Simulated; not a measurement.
# Fe4Al4, r2SCAN +U: a self-consistent calculation at fixed positions

Program: an electronic-structure code (development build), plane waves with its own PAW datasets. The cell is strained, with displaced atoms. It was generated, and needn't be a real material.

## Input

Lengths are in Å, energies in eV and positions fractional. Keys for the starting density, mixing and convergence are left out.

```yaml
crystal:
  lattice:
    - [5.6741, 2.848627, 0.005306]
    - [-0.024266, 5.745786, 0.011093]
    - [-0.00012, 0.005547, 2.83656]
  atoms:
    - { symbol: Fe, position: [0.22373, 0.137753, 0.508519] }
    - { symbol: Fe, position: [0.249793, 0.623533, 0.481963] }
    - { symbol: Fe, position: [0.748208, 0.387968, 0.486552] }
    - { symbol: Fe, position: [0.74771, 0.881581, 0.502896] }
    - { symbol: Al, position: [0.998427, 0.013666, 0.992279] }
    - { symbol: Al, position: [0.997556, 0.486995, 0.988831] }
    - { symbol: Al, position: [0.490532, 0.263191, 0.992605] }
    - { symbol: Al, position: [0.512431, 0.754247, 0.971476] }
kpoints:
  mp_grid: { grid: [3, 4, 6], shift: [0.5, 0.5, 0.0] }
magnetization:
  spin_polarized: false
scf:
  occupations: { method: fermi_dirac, width: 0.0406 }
  lower_state_search: "off"
hamiltonian:
  pseudopotentials: { kind: paw }
  xc: r2scan
  hubbard:
    projectors: all-electron-ortho-atomic
    sites: [{ species: Fe, l: d, u: 7.25, j: 0.57 }]
basis:
  ecutwfc: 500
```

## Result

- Free energy: -20083.1872 eV per cell, -2510.3984 eV per atom (its zero depends on the PAW datasets)
- Energy extrapolated to zero smearing: -20083.1801 eV per cell
- Valence electrons: 76
- k-points at the start of the run: 36
- Spin: not polarised

Electrons near each atom are the smooth valence density's integral over a sphere (radii in Å: Fe 1.40, Al 1.40). The spheres may overlap, only waves up to 11 Å⁻¹ are summed, and the values aren't ionic charges.

| Atom | Electrons |
|---|---|
| Fe 1 | 16.28 |
| Fe 2 | 16.10 |
| Fe 3 | 16.29 |
| Fe 4 | 16.11 |
| Al 5 | 2.82 |
| Al 6 | 2.90 |
| Al 7 | 2.71 |
| Al 8 | 2.74 |

Eigenvalues of the Hubbard occupation matrices (for one spin):

- Fe 1 3d: 0.32 0.51 0.91 0.92 0.92
- Fe 2 3d: 0.18 0.56 0.91 0.92 0.93
- Fe 3 3d: 0.16 0.64 0.90 0.92 0.93
- Fe 4 3d: 0.17 0.56 0.91 0.93 0.94

Long-wave Fourier components of the smooth valence density, as its integral over the cell times exp(-iG·r), in electrons:

| h k l | d, Å | Re | Im |
|---|---|---|---|
| 1 0 0 | 5.686 | 2.05 | 0.24 |
| 0 1 0 | 5.146 | -1.41 | -0.76 |
| 1 1 0 | 5.111 | 0.17 | -1.46 |
| 1 -1 0 | 3.176 | 2.39 | 2.31 |
| 2 1 0 | 3.152 | -1.23 | -2.89 |
| 1 2 0 | 2.873 | -43.1 | 2.09 |
| 2 0 0 | 2.843 | -42.4 | -4.25 |
| 0 0 1 | 2.837 | -42.7 | -1.24 |
| 0 2 0 | 2.573 | 1.10 | -0.10 |
| 2 2 0 | 2.555 | -3.99 | 0.15 |
| 1 0 -1 | 2.538 | -1.50 | -0.39 |
| 1 0 1 | 2.538 | -1.35 | -0.23 |
| 0 1 1 | 2.488 | 1.47 | 2.44 |
| 1 1 1 | 2.484 | 0.21 | -0.88 |

A later search on this cell and these settings reached a state 28 meV per atom lower, so the state above isn't the ground state.
